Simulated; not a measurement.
# Sb2Cd2Br2Se4, PBE: a self-consistent calculation at fixed positions

Program: an electronic-structure code (development build), plane waves with its own PAW datasets. The cell is a known structure type with other elements put in, then strained and with its atoms displaced. It was generated, and needn't be a real material.

## Input

Lengths are in Å, energies in eV and positions fractional. Keys for the starting density, mixing and convergence are left out.

```yaml
crystal:
  lattice:
    - [0.059833, 3.908957, -0.1644]
    - [6.567547, -1.857712, 0.215734]
    - [-0.01523, 0.395325, -9.927823]
  atoms:
    - { symbol: Sb, position: [0.279258, 0.55906, 0.295755] }
    - { symbol: Sb, position: [0.708213, 0.429021, 0.695712] }
    - { symbol: Cd, position: [0.99814, 0.006472, 0.506489] }
    - { symbol: Cd, position: [0.008675, 0.01546, 0.996606] }
    - { symbol: Br, position: [0.66966, 0.31768, 0.063473] }
    - { symbol: Br, position: [0.348909, 0.717792, 0.925094] }
    - { symbol: Se, position: [0.943467, 0.841588, 0.262153] }
    - { symbol: Se, position: [0.045353, 0.150201, 0.740002] }
    - { symbol: Se, position: [0.377709, 0.690621, 0.540745] }
    - { symbol: Se, position: [0.654153, 0.274133, 0.450082] }
kpoints:
  mp_grid: { grid: [5, 3, 2], shift: [0.0, 0.0, 0.5] }
magnetization:
  spin_polarized: false
scf:
  occupations: { method: fermi_dirac }
  lower_state_search: "off"
hamiltonian:
  pseudopotentials: { kind: paw }
  xc: pbe
basis:
  ecutwfc: 420
```

## Result

- Free energy: -56924.5345 eV per cell, -5692.4535 eV per atom (its zero depends on the PAW datasets)
- Energy extrapolated to zero smearing: -56924.5342 eV per cell
- Valence electrons: 148
- k-points at the start of the run: 15
- Spin: not polarised

Electrons near each atom are the smooth valence density's integral over a sphere (radii in Å: Sb 1.40, Cd 1.40, Br 1.40, Se 1.40). The spheres may overlap, only waves up to 11 Å⁻¹ are summed, and the values aren't ionic charges.

| Atom | Electrons |
|---|---|
| Sb 1 | 12.94 |
| Sb 2 | 12.93 |
| Cd 3 | 18.85 |
| Cd 4 | 18.56 |
| Br 5 | 6.05 |
| Br 6 | 6.06 |
| Se 7 | 15.03 |
| Se 8 | 15.11 |
| Se 9 | 15.03 |
| Se 10 | 15.07 |

Long-wave Fourier components of the smooth valence density, as its integral over the cell times exp(-iG·r), in electrons:

| h k l | d, Å | Re | Im |
|---|---|---|---|
| 0 0 1 | 9.900 | -28.5 | 0.55 |
| 0 1 0 | 6.595 | 17.6 | -3.37 |
| 0 1 -1 | 5.549 | -10.8 | -1.86 |
| 0 1 1 | 5.430 | 30.1 | 2.04 |
| 0 0 2 | 4.950 | 17.2 | 0.49 |
| 0 1 -2 | 4.005 | 26.5 | -4.15 |
| 0 1 2 | 3.915 | 24.4 | -0.37 |
| 1 0 0 | 3.770 | 29.2 | 1.82 |
| 1 -1 0 | 3.707 | 27.3 | 4.26 |
| 1 0 1 | 3.612 | 7.87 | -2.44 |
| 1 -1 1 | 3.573 | 4.54 | -0.70 |
| 1 0 -1 | 3.441 | 13.9 | -2.69 |
| 1 -1 -1 | 3.379 | 11.8 | -4.74 |
| 0 0 3 | 3.300 | 6.66 | 2.66 |

This state isn't known to be the ground state.
